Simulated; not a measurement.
# Hg2O4, r2SCAN +U: a self-consistent calculation at fixed positions

Program: an electronic-structure code (development build), plane waves with its own PAW datasets. The cell is strained, with displaced atoms. It was generated, and needn't be a real material.

## Input

Lengths are in Å, energies in eV and positions fractional. Keys for the starting density, mixing and convergence are left out.

```yaml
crystal:
  lattice:
    - [2.248732, 2.597129, 0.114045]
    - [1.192058, -2.50995, 3.306901]
    - [3.199096, -2.597256, -3.257054]
  atoms:
    - { symbol: Hg, position: [0.972754, 0.006271, 0.009412] }
    - { symbol: Hg, position: [0.002893, 0.484227, 0.50614] }
    - { symbol: O, position: [0.449021, 0.907893, 0.600104] }
    - { symbol: O, position: [0.485958, 0.353363, 0.074826] }
    - { symbol: O, position: [0.476859, 0.624415, 0.908266] }
    - { symbol: O, position: [0.548467, 0.108114, 0.389897] }
kpoints:
  mp_grid: { grid: [5, 4, 4], shift: [0.5, 0.5, 0.5] }
magnetization:
  spin_polarized: false
scf:
  occupations: { method: fermi_dirac }
  lower_state_search: "off"
hamiltonian:
  pseudopotentials: { kind: paw }
  xc: r2scan
  hubbard:
    projectors: all-electron-ortho-atomic
    sites:
      - { species: Hg, l: d, u_eff: 4.41 }
      - { species: O, l: p, u_eff: 5.42 }
basis:
  ecutwfc: 500
```

## Result

- Free energy: -29908.5106 eV per cell, -4984.7518 eV per atom (its zero depends on the PAW datasets)
- Energy extrapolated to zero smearing: -29908.5106 eV per cell
- Valence electrons: 64
- k-points at the start of the run: 40
- Spin: not polarised

Electrons near each atom are the smooth valence density's integral over a sphere (radii in Å: Hg 1.40, O 0.95). The spheres may overlap, only waves up to 11 Å⁻¹ are summed, and the values aren't ionic charges.

| Atom | Electrons |
|---|---|
| Hg 1 | 18.55 |
| Hg 2 | 18.50 |
| O 3 | 5.79 |
| O 4 | 5.73 |
| O 5 | 5.70 |
| O 6 | 5.82 |

Eigenvalues of the Hubbard occupation matrices (for one spin):

- Hg 1 5d: 0.96 1.00 1.00 1.00 1.00
- Hg 2 5d: 0.95 1.00 1.00 1.00 1.00
- O 3 2p: 0.53 0.87 0.97
- O 4 2p: 0.54 0.88 0.97
- O 5 2p: 0.53 0.88 0.97
- O 6 2p: 0.55 0.85 0.97

Long-wave Fourier components of the smooth valence density, as the integral over the cell of the density times exp(-iG·r), in electrons:

| h k l | d, Å | Re | Im |
|---|---|---|---|
| 0 0 1 | 5.252 | 0.86 | -0.10 |
| 0 1 0 | 4.200 | 1.62 | -3.00 |
| 1 0 0 | 3.343 | 8.59 | 0.89 |
| 0 1 -1 | 3.310 | 22.6 | 2.25 |
| 0 1 1 | 3.250 | 8.53 | -1.38 |
| 1 -1 0 | 2.975 | -2.85 | 3.79 |
| 1 0 -1 | 2.820 | -2.96 | 1.88 |
| 1 0 1 | 2.820 | 0.79 | 1.09 |
| 0 0 2 | 2.626 | 27.7 | -1.63 |
| 1 -1 1 | 2.603 | 27.2 | 0.46 |
| 1 -1 -1 | 2.574 | 35.6 | 2.17 |
| 1 1 0 | 2.361 | 0.55 | 1.59 |
| 0 1 -2 | 2.245 | -0.32 | -0.62 |
| 0 1 2 | 2.208 | -1.36 | -2.68 |

This state isn't known to be the ground state.
